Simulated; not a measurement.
# N2K5Tb, PBE: a self-consistent calculation at fixed positions

Program: an electronic-structure code (development build), plane waves with its own PAW datasets. The cell is a crystal's, with a point defect. It was generated, and needn't be a real material.

## Input

Lengths are in Å, energies in eV and positions fractional. Keys for the starting density, mixing and convergence are left out.

```yaml
crystal:
  lattice:
    - [7.715923, -0.079814, 0.054975]
    - [-3.927083, 6.9669, 0.054117]
    - [0.053523, 0.091739, 7.778794]
  atoms:
    - { symbol: "N", position: [0.995935, 0.001926, 0.000533] }
    - { symbol: "N", position: [0.012955, 0.016786, 0.50241] }
    - { symbol: K, position: [0.268199, 0.999923, 0.250923] }
    - { symbol: K, position: [0.261892, 0.259032, 0.749462] }
    - { symbol: K, position: [0.983445, 0.257378, 0.24894] }
    - { symbol: Tb, position: [0.71288, 0.977599, 0.746335] }
    - { symbol: K, position: [0.735362, 0.733018, 0.258971] }
    - { symbol: K, position: [0.99301, 0.732192, 0.739448] }
kpoints:
  mp_grid: { grid: [3, 3, 3], shift: [0.0, 0.5, 0.5] }
magnetization:
  spin_polarized: false
scf:
  occupations: { method: gaussian, width: 0.1791 }
  lower_state_search: "off"
hamiltonian:
  pseudopotentials: { kind: paw }
  xc: pbe
basis:
  ecutwfc: 420
```

## Result

- Free energy: -18391.7481 eV per cell, -2298.9685 eV per atom (its zero depends on the PAW datasets)
- Energy extrapolated to zero smearing: -18391.3970 eV per cell
- Valence electrons: 74
- k-points at the start of the run: 14
- Spin: not polarised

Electrons near each atom are the smooth valence density's integral over a sphere (radii in Å: N 1.02, K 1.40, Tb 1.40). The spheres may overlap, only waves up to 11 Å⁻¹ are summed, and the values aren't ionic charges.

| Atom | Electrons |
|---|---|
| N 1 | 4.40 |
| N 2 | 4.41 |
| K 3 | 7.84 |
| K 4 | 7.85 |
| K 5 | 7.84 |
| Tb 6 | 16.73 |
| K 7 | 7.83 |
| K 8 | 7.84 |

Long-wave Fourier components of the smooth valence density, as its integral over the cell times exp(-iG·r), in electrons:

| h k l | d, Å | Re | Im |
|---|---|---|---|
| 0 0 1 | 7.777 | -1.40 | 9.38 |
| 0 1 0 | 6.924 | 32.1 | 1.69 |
| 1 -1 0 | 6.799 | 21.5 | 9.04 |
| 1 0 0 | 6.681 | 19.4 | 9.44 |
| 0 1 1 | 5.234 | -2.44 | 7.72 |
| 1 0 1 | 5.129 | -7.81 | -2.75 |
| 1 -1 1 | 5.121 | -8.70 | 0.29 |
| 1 -1 -1 | 5.116 | 7.98 | 0.23 |
| 0 1 -1 | 5.111 | 1.87 | -8.61 |
| 1 0 -1 | 5.009 | 7.21 | 2.39 |
| 1 -2 0 | 3.998 | -4.75 | 8.36 |
| 1 1 0 | 3.926 | -10.1 | 5.49 |
| 0 0 2 | 3.888 | -35.4 | -0.96 |
| 2 -1 0 | 3.857 | -13.2 | -3.06 |

This state isn't known to be the ground state.
